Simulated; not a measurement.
# SrSn4, PBE with spin-orbit coupling: a self-consistent calculation at fixed positions

Program: an electronic-structure code (development build), plane waves with its own PAW datasets. The cell is a known structure type with other elements put in, then strained and with its atoms displaced. It was generated, and needn't be a real material.

## Input

Lengths are in Å, energies in eV and positions fractional. Keys for the starting density, mixing and convergence are left out.

```yaml
crystal:
  lattice:
    - [0.135049, 4.892264, -0.088255]
    - [4.84471, 0.135049, -0.038077]
    - [2.535813, 2.620121, -6.318811]
  atoms:
    - { symbol: Sr, position: [0.012527, 0.998813, 0.992556] }
    - { symbol: Sn, position: [0.769306, 0.260715, 0.524555] }
    - { symbol: Sn, position: [0.269841, 0.789453, 0.496174] }
    - { symbol: Sn, position: [0.378012, 0.383388, 0.225181] }
    - { symbol: Sn, position: [0.602586, 0.668515, 0.775213] }
kpoints:
  mp_grid: { grid: [4, 4, 3], shift: [0.0, 0.0, 0.0] }
magnetization:
  noncollinear: true
  spin_orbit: true
scf:
  occupations: { method: fermi_dirac }
hamiltonian:
  pseudopotentials: { kind: paw_fr }
  xc: pbe
basis:
  ecutwfc: 420
```

## Result

- Free energy: -27650.6146 eV per cell, -5530.1229 eV per atom (its zero depends on the PAW datasets)
- Energy extrapolated to zero smearing: -27650.5744 eV per cell
- Valence electrons: 66
- k-points at the start of the run: 26
- Spin: spinor wavefunctions, with every site's spin moment under 0.01 μB

Electrons near each atom are the smooth valence density's integral over a sphere (radii in Å: Sr 1.40, Sn 1.40). The spheres may overlap, only waves up to 11 Å⁻¹ are summed, and the values aren't ionic charges.

| Atom | Electrons |
|---|---|
| Sr 1 | 7.97 |
| Sn 2 | 12.29 |
| Sn 3 | 12.27 |
| Sn 4 | 12.34 |
| Sn 5 | 12.38 |

Long-wave Fourier components of the smooth valence density, as the integral over the cell of the density times exp(-iG·r), in electrons:

| h k l | d, Å | Re | Im |
|---|---|---|---|
| 0 0 1 | 6.252 | -12.3 | 1.93 |
| 1 0 1 | 4.604 | -11.6 | -0.83 |
| 0 1 1 | 4.534 | -11.8 | 3.45 |
| 1 0 0 | 4.497 | -9.75 | -1.52 |
| 0 1 0 | 4.492 | -4.74 | 1.93 |
| 1 1 1 | 3.536 | 6.11 | 4.27 |
| 1 -1 0 | 3.347 | 4.35 | 2.82 |
| 1 0 2 | 3.226 | 17.0 | -0.17 |
| 0 1 2 | 3.180 | 9.36 | -0.07 |
| 0 1 -1 | 3.137 | 13.1 | -1.75 |
| 0 0 2 | 3.126 | 5.13 | -1.65 |
| 1 1 2 | 3.125 | 25.8 | -7.17 |
| 1 0 -1 | 3.118 | 15.0 | -0.15 |
| 1 1 0 | 3.033 | 19.9 | -4.82 |

This state isn't known to be the ground state.
